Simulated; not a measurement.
# B2La2N2Ni2, r2SCAN: a self-consistent calculation at fixed positions

Program: an electronic-structure code (development build), plane waves with its own PAW datasets. The cell matches entry 1511203 of the Crystallography Open Database, at 0.983 times its volume per atom.

## Input

Lengths are in Å, energies in eV and positions fractional. Keys for the starting density, mixing and convergence are left out.

```yaml
crystal:
  lattice:
    - [3.70834923, 0.0, 0.0]
    - [0.0, 3.70834923, 0.0]
    - [0.0, 0.0, 7.59565364]
  atoms:
    - { symbol: B, position: [0.75, 0.75, 0.44] }
    - { symbol: B, position: [0.25, 0.25, 0.56] }
    - { symbol: La, position: [0.25, 0.25, 0.17] }
    - { symbol: La, position: [0.75, 0.75, 0.83] }
    - { symbol: "N", position: [0.75, 0.75, 0.18] }
    - { symbol: "N", position: [0.25, 0.25, 0.82] }
    - { symbol: Ni, position: [0.75, 0.25, 0.5] }
    - { symbol: Ni, position: [0.25, 0.75, 0.5] }
kpoints:
  mp_grid: { grid: [5, 5, 3], shift: [0.0, 0.0, 0.0] }
magnetization:
  spin_polarized: false
scf:
  occupations: { method: fermi_dirac }
hamiltonian:
  pseudopotentials: { kind: paw }
  xc: r2scan
basis:
  ecutwfc: 500
```

## Result

- Free energy: -25307.5911 eV per cell, -3163.4489 eV per atom (its zero depends on the PAW datasets)
- Energy extrapolated to zero smearing: -25307.5615 eV per cell
- Valence electrons: 74
- k-points at the start of the run: 12
- Spin: not polarised

Electrons near each atom are the smooth valence density's integral over a sphere (radii in Å: B 1.15, La 1.40, N 1.02, Ni 1.38). The spheres may overlap, only waves up to 11 Å⁻¹ are summed, and the values aren't ionic charges.

| Atom | Electrons |
|---|---|
| B 1 | 3.28 |
| B 2 | 3.28 |
| La 3 | 8.32 |
| La 4 | 8.32 |
| N 5 | 4.75 |
| N 6 | 4.75 |
| Ni 7 | 18.76 |
| Ni 8 | 18.76 |

Long-wave Fourier components of the smooth valence density, as its integral over the cell times exp(-iG·r), in electrons:

| h k l | d, Å | Re | Im |
|---|---|---|---|
| 0 0 1 | 7.596 | -26.4 | 0.00 |
| 0 0 2 | 3.798 | 21.5 | 0.00 |
| 0 1 1 | 3.332 | -0.37 | 0.00 |
| 0 1 -1 | 3.332 | 0.37 | 0.00 |
| 1 0 1 | 3.332 | -0.37 | 0.00 |
| 1 0 -1 | 3.332 | 0.37 | 0.00 |
| 0 1 2 | 2.653 | -1.93 | 0.00 |
| 0 1 -2 | 2.653 | 1.93 | 0.00 |
| 1 0 2 | 2.653 | -1.93 | 0.00 |
| 1 0 -2 | 2.653 | 1.93 | 0.00 |
| 1 1 0 | 2.622 | 10.9 | 0.00 |
| 1 -1 0 | 2.622 | -10.9 | 0.00 |
| 0 0 3 | 2.532 | -37.6 | 0.00 |
| 1 1 1 | 2.479 | -27.9 | 0.00 |

This state isn't known to be the ground state.
